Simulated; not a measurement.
# Au2Cu6, r2SCAN: a self-consistent calculation at fixed positions

Program: an electronic-structure code (development build), plane waves with its own PAW datasets. The cell is a known structure type with other elements put in, at an estimated volume. It was generated, and needn't be a real material.

## Input

Lengths are in Å, energies in eV and positions fractional. Keys for the starting density, mixing and convergence are left out.

```yaml
crystal:
  lattice:
    - [-3.02692609, 3.02692609, 3.34916398]
    - [3.02692609, -3.02692609, 3.34916398]
    - [3.02692609, 3.02692609, -3.34916398]
  atoms:
    - { symbol: Au, position: [0.75, 0.25, 0.5] }
    - { symbol: Au, position: [0.25, 0.75, 0.5] }
    - { symbol: Cu, position: [0.7511, 0.7511, 0.0] }
    - { symbol: Cu, position: [0.2489, 0.2489, 0.0] }
    - { symbol: Cu, position: [0.7507, 0.7507, 0.5014] }
    - { symbol: Cu, position: [0.7507, 0.2493, 0.0] }
    - { symbol: Cu, position: [0.2493, 0.2493, 0.4986] }
    - { symbol: Cu, position: [0.2493, 0.7507, 0.0] }
kpoints:
  mp_grid: { grid: [4, 4, 4], shift: [0.0, 0.0, 0.0] }
magnetization:
  spin_polarized: false
scf:
  occupations: { method: fermi_dirac }
  lower_state_search: "off"
hamiltonian:
  pseudopotentials: { kind: paw }
  xc: r2scan
basis:
  ecutwfc: 500
```

## Result

- Free energy: -66113.2112 eV per cell, -8264.1514 eV per atom (its zero depends on the PAW datasets)
- Energy extrapolated to zero smearing: -66113.1534 eV per cell
- Valence electrons: 152
- k-points at the start of the run: 13
- Spin: not polarised

Electrons near each atom are the smooth valence density's integral over a sphere (radii in Å: Au 1.40, Cu 1.40). The spheres may overlap, only waves up to 11 Å⁻¹ are summed, and the values aren't ionic charges.

| Atom | Electrons |
|---|---|
| Au 1 | 17.82 |
| Au 2 | 17.82 |
| Cu 3 | 18.33 |
| Cu 4 | 18.33 |
| Cu 5 | 18.35 |
| Cu 6 | 18.35 |
| Cu 7 | 18.35 |
| Cu 8 | 18.35 |

Long-wave Fourier components of the smooth valence density, as the integral over the cell of the density times exp(-iG·r), in electrons:

| h k l | d, Å | Re | Im |
|---|---|---|---|
| 0 1 0 | 4.491 | 0.53 | 0.00 |
| 0 1 -1 | 4.491 | 0.53 | 0.00 |
| 1 0 0 | 4.491 | 0.53 | 0.00 |
| 1 0 -1 | 4.491 | 0.53 | 0.00 |
| 1 -1 0 | 4.281 | 3.35 | 0.00 |
| 0 0 1 | 4.281 | 3.35 | 0.00 |
| 1 1 -1 | 3.349 | 4.89 | 0.00 |
| 1 -1 1 | 3.027 | -5.64 | 0.00 |
| 1 -1 -1 | 3.027 | -5.64 | 0.00 |
| 0 2 -1 | 2.638 | -6.73 | 0.00 |
| 1 1 0 | 2.638 | -6.73 | 0.00 |
| 1 1 -2 | 2.638 | -6.73 | 0.00 |
| 2 0 -1 | 2.638 | -6.73 | 0.00 |
| 1 -2 0 | 2.510 | -0.05 | 0.00 |

This state isn't known to be the ground state.
